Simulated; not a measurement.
# Au2Br6Cs2, a composed functional: a self-consistent calculation at fixed positions

Program: an electronic-structure code (development build), plane waves with its own PAW datasets. The cell matches entry 2206091 of the Crystallography Open Database, at 1.028 times its volume per atom.

## Input

Lengths are in Å, energies in eV and positions fractional. Keys for the starting density, mixing and convergence are left out.

```yaml
crystal:
  lattice:
    - [0.0, 7.831086, 0.0]
    - [7.831086, 0.0, 0.0]
    - [3.915543, 3.915543, -5.706332]
  atoms:
    - { symbol: Au, position: [0.0, 0.0, 0.0] }
    - { symbol: Au, position: [0.5, 0.5, 0.0] }
    - { symbol: Br, position: [0.222, 0.222, 0.0] }
    - { symbol: Br, position: [0.222, 0.778, 0.0] }
    - { symbol: Br, position: [0.778, 0.778, 0.0] }
    - { symbol: Br, position: [0.778, 0.222, 0.0] }
    - { symbol: Br, position: [0.7122, 0.7122, 0.5756] }
    - { symbol: Br, position: [0.2878, 0.2878, 0.4244] }
    - { symbol: Cs, position: [0.75, 0.25, 0.5] }
    - { symbol: Cs, position: [0.25, 0.75, 0.5] }
kpoints:
  mp_grid: { grid: [3, 3, 3], shift: [0.0, 0.0, 0.5] }
magnetization:
  spin_polarized: false
scf:
  occupations: { method: fermi_dirac, width: 0.1431 }
  lower_state_search: "off"
hamiltonian:
  pseudopotentials: { kind: paw }
  xc: { exchange: r2scan, correlation: pbe }
basis:
  ecutwfc: 500
```

## Result

- Free energy: -54459.4841 eV per cell, -5445.9484 eV per atom (its zero depends on the PAW datasets)
- Energy extrapolated to zero smearing: -54459.4754 eV per cell
- Valence electrons: 98
- k-points at the start of the run: 6
- Spin: not polarised

Electrons near each atom are the smooth valence density's integral over a sphere (radii in Å: Au 1.40, Br 1.40, Cs 1.40). The spheres may overlap, only waves up to 11 Å⁻¹ are summed, and the values aren't ionic charges.

| Atom | Electrons |
|---|---|
| Au 1 | 17.90 |
| Au 2 | 17.82 |
| Br 3 | 6.14 |
| Br 4 | 6.14 |
| Br 5 | 6.14 |
| Br 6 | 6.14 |
| Br 7 | 6.18 |
| Br 8 | 6.18 |
| Cs 9 | 6.68 |
| Cs 10 | 6.68 |

Long-wave Fourier components of the smooth valence density, as its integral over the cell times exp(-iG·r), in electrons:

| h k l | d, Å | Re | Im |
|---|---|---|---|
| 0 1 0 | 6.457 | 1.24 | 0.00 |
| 0 1 1 | 6.457 | 1.24 | 0.00 |
| 1 0 0 | 6.457 | 1.24 | 0.00 |
| 1 0 1 | 6.457 | 1.24 | 0.00 |
| 0 0 1 | 5.706 | 32.3 | 0.00 |
| 1 1 1 | 5.537 | 31.6 | 0.00 |
| 1 -1 0 | 5.537 | 31.6 | 0.00 |
| 1 1 0 | 3.974 | 30.3 | 0.00 |
| 1 1 2 | 3.974 | 30.3 | 0.00 |
| 1 -1 1 | 3.974 | 30.3 | 0.00 |
| 1 -1 -1 | 3.974 | 30.3 | 0.00 |
| 0 2 1 | 3.916 | 29.7 | 0.00 |
| 2 0 1 | 3.916 | 29.7 | 0.00 |
| 0 1 2 | 3.422 | 7.06 | 0.00 |

This state isn't known to be the ground state.
